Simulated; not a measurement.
# Ca2Bi4, r2SCANh: a self-consistent calculation at fixed positions

Program: an electronic-structure code (development build), plane waves with its own PAW datasets. The cell is strained, with displaced atoms. It was generated, and needn't be a real material.

## Input

Lengths are in Å, energies in eV and positions fractional. Keys for the starting density, mixing and convergence are left out.

```yaml
crystal:
  lattice:
    - [4.797716, 0.137928, 0.037059]
    - [2.148242, -8.790041, -0.121885]
    - [-0.036394, -0.075891, -4.579844]
  atoms:
    - { symbol: Ca, position: [0.136028, 0.776724, 0.63604] }
    - { symbol: Ca, position: [0.954763, 0.234209, 0.359296] }
    - { symbol: Bi, position: [0.409146, 0.105662, 0.613674] }
    - { symbol: Bi, position: [0.570464, 0.868578, 0.190931] }
    - { symbol: Bi, position: [0.701864, 0.488928, 0.702377] }
    - { symbol: Bi, position: [0.178175, 0.473834, 0.263892] }
kpoints:
  mp_grid: { grid: [3, 1, 3], shift: [0, 0, 0] }
magnetization:
  spin_polarized: false
scf:
  occupations: { method: cold, width: 0.1425 }
hamiltonian:
  pseudopotentials: { kind: paw }
  xc: r2scanh
basis:
  ecutwfc: 500
```

## Result

The hybrid ran on the mesh above. Its free energy and density were then corrected to a 4×2×4 mesh, by adding the change that an r2SCAN run showed between the two meshes.

- Free energy: -53283.8818 eV per cell, -8880.6470 eV per atom (its zero depends on the PAW datasets)
- Valence electrons: 80
- k-points at the start of the run: 5
- Spin: not polarised

Electrons near each atom are the smooth valence density's integral over a sphere (radii in Å: Ca 1.40, Bi 1.40). The spheres may overlap, only waves up to 11 Å⁻¹ are summed, and the values aren't ionic charges.

| Atom | Electrons |
|---|---|
| Ca 1 | 8.36 |
| Ca 2 | 8.79 |
| Bi 3 | 13.02 |
| Bi 4 | 12.88 |
| Bi 5 | 12.91 |
| Bi 6 | 12.97 |

Long-wave Fourier components of the smooth valence density, as its integral over the cell times exp(-iG·r), in electrons:

| h k l | d, Å | Re | Im |
|---|---|---|---|
| 0 1 0 | 8.845 | -4.75 | -1.68 |
| 1 0 0 | 4.692 | -6.03 | -4.20 |
| 0 0 1 | 4.578 | -18.2 | -3.73 |
| 1 1 0 | 4.560 | -14.7 | -7.44 |
| 0 2 0 | 4.422 | 8.87 | 6.24 |
| 0 1 1 | 4.119 | -0.91 | 7.52 |
| 0 1 -1 | 4.014 | -0.79 | 8.39 |
| 1 -1 0 | 3.826 | -12.1 | 1.44 |
| 1 2 0 | 3.620 | -15.6 | 2.56 |
| 1 0 -1 | 3.314 | 1.48 | 10.4 |
| 1 0 1 | 3.241 | -7.68 | -0.28 |
| 1 1 -1 | 3.240 | -6.27 | -10.3 |
| 0 2 1 | 3.232 | 15.2 | 10.7 |
| 1 1 1 | 3.222 | 2.94 | 13.3 |

This state isn't known to be the ground state.
